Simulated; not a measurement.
# Ca2Ge6, r2SCAN: a self-consistent calculation at fixed positions

Program: an electronic-structure code (development build), plane waves with its own PAW datasets. The cell is a known structure type with other elements put in, then strained and with its atoms displaced. It was generated, and needn't be a real material.

## Input

Lengths are in Å, energies in eV and positions fractional. Keys for the starting density, mixing and convergence are left out.

```yaml
crystal:
  lattice:
    - [5.709102, 0.023146, 0.023141]
    - [1.427189, 5.469635, -0.007236]
    - [0.998654, 1.739698, 5.416669]
  atoms:
    - { symbol: Ca, position: [0.325564, 0.365473, 0.367137] }
    - { symbol: Ca, position: [0.69139, 0.629549, 0.619529] }
    - { symbol: Ge, position: [0.010445, 0.17367, 0.006231] }
    - { symbol: Ge, position: [0.005593, 0.816538, 0.999317] }
    - { symbol: Ge, position: [0.137063, 0.793076, 0.629486] }
    - { symbol: Ge, position: [0.885495, 0.191705, 0.408371] }
    - { symbol: Ge, position: [0.412682, 0.191025, 0.917804] }
    - { symbol: Ge, position: [0.584377, 0.796715, 0.106857] }
kpoints:
  mp_grid: { grid: [4, 4, 4], shift: [0.0, 0.0, 0.5] }
magnetization:
  spin_polarized: false
scf:
  occupations: { method: gaussian, width: 0.0581 }
  lower_state_search: "off"
hamiltonian:
  pseudopotentials: { kind: paw }
  xc: r2scan
basis:
  ecutwfc: 500
```

## Result

- Free energy: -29458.5714 eV per cell, -3682.3214 eV per atom (its zero depends on the PAW datasets)
- Energy extrapolated to zero smearing: -29458.5676 eV per cell
- Valence electrons: 104
- k-points at the start of the run: 32
- Spin: not polarised

Electrons near each atom are the smooth valence density's integral over a sphere (radii in Å: Ca 1.40, Ge 1.40). The spheres may overlap, only waves up to 11 Å⁻¹ are summed, and the values aren't ionic charges.

| Atom | Electrons |
|---|---|
| Ca 1 | 8.49 |
| Ca 2 | 8.48 |
| Ge 3 | 13.55 |
| Ge 4 | 13.64 |
| Ge 5 | 13.21 |
| Ge 6 | 13.09 |
| Ge 7 | 13.24 |
| Ge 8 | 13.18 |

Long-wave Fourier components of the smooth valence density, as its integral over the cell times exp(-iG·r), in electrons:

| h k l | d, Å | Re | Im |
|---|---|---|---|
| 1 0 0 | 5.490 | 14.2 | -2.31 |
| 0 0 1 | 5.417 | 14.9 | -0.24 |
| 0 1 0 | 5.207 | 15.4 | 0.82 |
| 0 1 1 | 4.496 | 7.85 | 0.76 |
| 1 1 0 | 4.256 | 7.04 | -1.30 |
| 1 0 1 | 4.067 | 5.92 | -0.44 |
| 1 1 1 | 4.050 | -22.2 | 3.50 |
| 1 0 -1 | 3.674 | -9.24 | -4.76 |
| 1 -1 0 | 3.432 | 15.9 | -0.57 |
| 0 1 -1 | 3.289 | 23.4 | 0.74 |
| 1 -1 -1 | 3.096 | -13.4 | 0.22 |
| 1 1 -1 | 2.916 | -8.42 | -1.06 |
| 0 1 2 | 2.771 | 51.4 | -4.88 |
| 2 0 0 | 2.745 | 20.0 | -0.95 |

This state isn't known to be the ground state.
